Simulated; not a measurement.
# Pd4Se8Na4, a composed functional: a self-consistent calculation at fixed positions

Program: an electronic-structure code (development build), plane waves with its own PAW datasets. The cell is a known structure type with other elements put in, then strained and with its atoms displaced. It was generated, and needn't be a real material.

## Input

Lengths are in Å, energies in eV and positions fractional. Keys for the starting density, mixing and convergence are left out.

```yaml
crystal:
  lattice:
    - [6.778952, 0.004798, 0.074806]
    - [0.005747, 8.057671, -0.084463]
    - [-1.643362, -0.066651, 6.294583]
  atoms:
    - { symbol: Pd, position: [0.219493, 0.626244, 0.0258] }
    - { symbol: Pd, position: [0.769319, 0.141417, 0.474368] }
    - { symbol: Pd, position: [0.781184, 0.361523, 0.997432] }
    - { symbol: Pd, position: [0.228137, 0.872036, 0.497605] }
    - { symbol: Se, position: [0.444294, 0.828935, 0.283484] }
    - { symbol: Se, position: [0.594228, 0.352874, 0.234976] }
    - { symbol: Se, position: [0.593938, 0.174856, 0.757933] }
    - { symbol: Se, position: [0.399622, 0.683589, 0.74479] }
    - { symbol: Na, position: [0.290917, 0.377045, 0.494591] }
    - { symbol: Na, position: [0.737059, 0.851706, 0.01799] }
    - { symbol: Na, position: [0.694857, 0.632177, 0.492235] }
    - { symbol: Na, position: [0.281613, 0.161915, 0.994521] }
    - { symbol: Se, position: [0.975097, 0.570957, 0.201831] }
    - { symbol: Se, position: [0.047615, 0.068391, 0.302913] }
    - { symbol: Se, position: [0.044367, 0.423503, 0.810045] }
    - { symbol: Se, position: [0.99303, 0.89351, 0.717273] }
kpoints:
  mp_grid: { grid: [3, 3, 3], shift: [0.0, 0.5, 0.5] }
magnetization:
  spin_polarized: false
scf:
  occupations: { method: fermi_dirac }
  lower_state_search: "off"
hamiltonian:
  pseudopotentials: { kind: paw }
  xc: { exchange: { pbe: 0.54, rpw86: 0.46 }, correlation: pbe }
basis:
  ecutwfc: 420
```

## Result

- Free energy: -77817.3733 eV per cell, -4863.5858 eV per atom (its zero depends on the PAW datasets)
- Energy extrapolated to zero smearing: -77817.1437 eV per cell
- Valence electrons: 236
- k-points at the start of the run: 14
- Spin: not polarised

Electrons near each atom are the smooth valence density's integral over a sphere (radii in Å: Pd 1.40, Se 1.40, Na 1.40). The spheres may overlap, only waves up to 11 Å⁻¹ are summed, and the values aren't ionic charges.

| Atom | Electrons |
|---|---|
| Pd 1 | 17.58 |
| Pd 2 | 17.27 |
| Pd 3 | 17.73 |
| Pd 4 | 17.76 |
| Se 5 | 15.19 |
| Se 6 | 15.27 |
| Se 7 | 15.17 |
| Se 8 | 15.15 |
| Na 9 | 8.29 |
| Na 10 | 8.28 |
| Na 11 | 8.44 |
| Na 12 | 8.32 |
| Se 13 | 15.27 |
| Se 14 | 15.22 |
| Se 15 | 15.19 |
| Se 16 | 14.96 |

Long-wave Fourier components of the smooth valence density, as its integral over the cell times exp(-iG·r), in electrons:

| h k l | d, Å | Re | Im |
|---|---|---|---|
| 0 1 0 | 8.056 | -5.21 | 2.31 |
| 1 0 0 | 6.578 | 10.5 | -2.79 |
| 0 0 1 | 6.311 | 0.48 | -5.99 |
| 1 0 -1 | 5.230 | 2.23 | 2.12 |
| 1 -1 0 | 5.105 | -41.6 | -1.52 |
| 1 1 0 | 5.086 | 40.5 | -0.28 |
| 0 1 -1 | 5.019 | -36.4 | -7.67 |
| 0 1 1 | 4.919 | -36.9 | -4.28 |
| 1 1 -1 | 4.415 | -3.34 | 7.68 |
| 1 -1 -1 | 4.358 | -5.69 | 2.34 |
| 1 0 1 | 4.087 | 12.2 | 4.34 |
| 0 2 0 | 4.028 | -11.8 | 6.94 |
| 1 -1 1 | 3.668 | -30.7 | -3.94 |
| 1 1 1 | 3.622 | -43.4 | 7.88 |

This state isn't known to be the ground state.
